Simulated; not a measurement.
# NbSb2, a composed functional: a self-consistent calculation at fixed positions

Program: an electronic-structure code (development build), plane waves with its own PAW datasets. The cell is a known structure type with other elements put in, then strained and with its atoms displaced. It was generated, and needn't be a real material.

## Input

Lengths are in Å, energies in eV and positions fractional. Keys for the starting density, mixing and convergence are left out.

```yaml
crystal:
  lattice:
    - [2.212334, 3.630357, 0.010572]
    - [-2.057597, 3.541019, 0.077965]
    - [-0.070178, 0.05323, 4.172655]
  atoms:
    - { symbol: Nb, position: [0.00272, 0.0126, 0.991256] }
    - { symbol: Sb, position: [0.327618, 0.328187, 0.509909] }
    - { symbol: Sb, position: [0.668405, 0.664686, 0.50609] }
kpoints:
  mp_grid: { grid: [5, 5, 4], shift: [0.0, 0.5, 0.5] }
magnetization:
  spin_polarized: false
scf:
  occupations: { method: gaussian, width: 0.0193 }
  lower_state_search: "off"
hamiltonian:
  pseudopotentials: { kind: paw }
  xc: { exchange: rpw86, correlation: lda }
basis:
  ecutwfc: 420
```

## Result

- Free energy: -17815.2444 eV per cell, -5938.4148 eV per atom (its zero depends on the PAW datasets)
- Energy extrapolated to zero smearing: -17815.2438 eV per cell
- Valence electrons: 43
- k-points at the start of the run: 50
- Spin: not polarised

Electrons near each atom are the smooth valence density's integral over a sphere (radii in Å: Nb 1.40, Sb 1.40). The spheres may overlap, only waves up to 11 Å⁻¹ are summed, and the values aren't ionic charges.

| Atom | Electrons |
|---|---|
| Nb 1 | 11.28 |
| Sb 2 | 13.80 |
| Sb 3 | 13.79 |

Long-wave Fourier components of the smooth valence density, as its integral over the cell times exp(-iG·r), in electrons:

| h k l | d, Å | Re | Im |
|---|---|---|---|
| 0 0 1 | 4.170 | -13.1 | 1.65 |
| 1 0 0 | 3.736 | -1.62 | -0.28 |
| 0 1 0 | 3.597 | -1.92 | -0.89 |
| 1 1 0 | 3.582 | -2.68 | -1.18 |
| 1 0 -1 | 2.805 | 14.2 | 0.02 |
| 0 1 1 | 2.781 | 14.6 | -0.37 |
| 1 0 1 | 2.761 | 14.3 | -0.06 |
| 1 1 1 | 2.753 | 14.8 | -0.38 |
| 1 1 -1 | 2.683 | 14.6 | -0.20 |
| 0 1 -1 | 2.670 | 13.6 | -0.26 |
| 1 -1 0 | 2.133 | 16.9 | 0.14 |
| 2 1 0 | 2.123 | 16.8 | 0.12 |
| 0 0 2 | 2.085 | 16.3 | -0.77 |
| 1 2 0 | 2.046 | 15.9 | 0.00 |

This state isn't known to be the ground state.
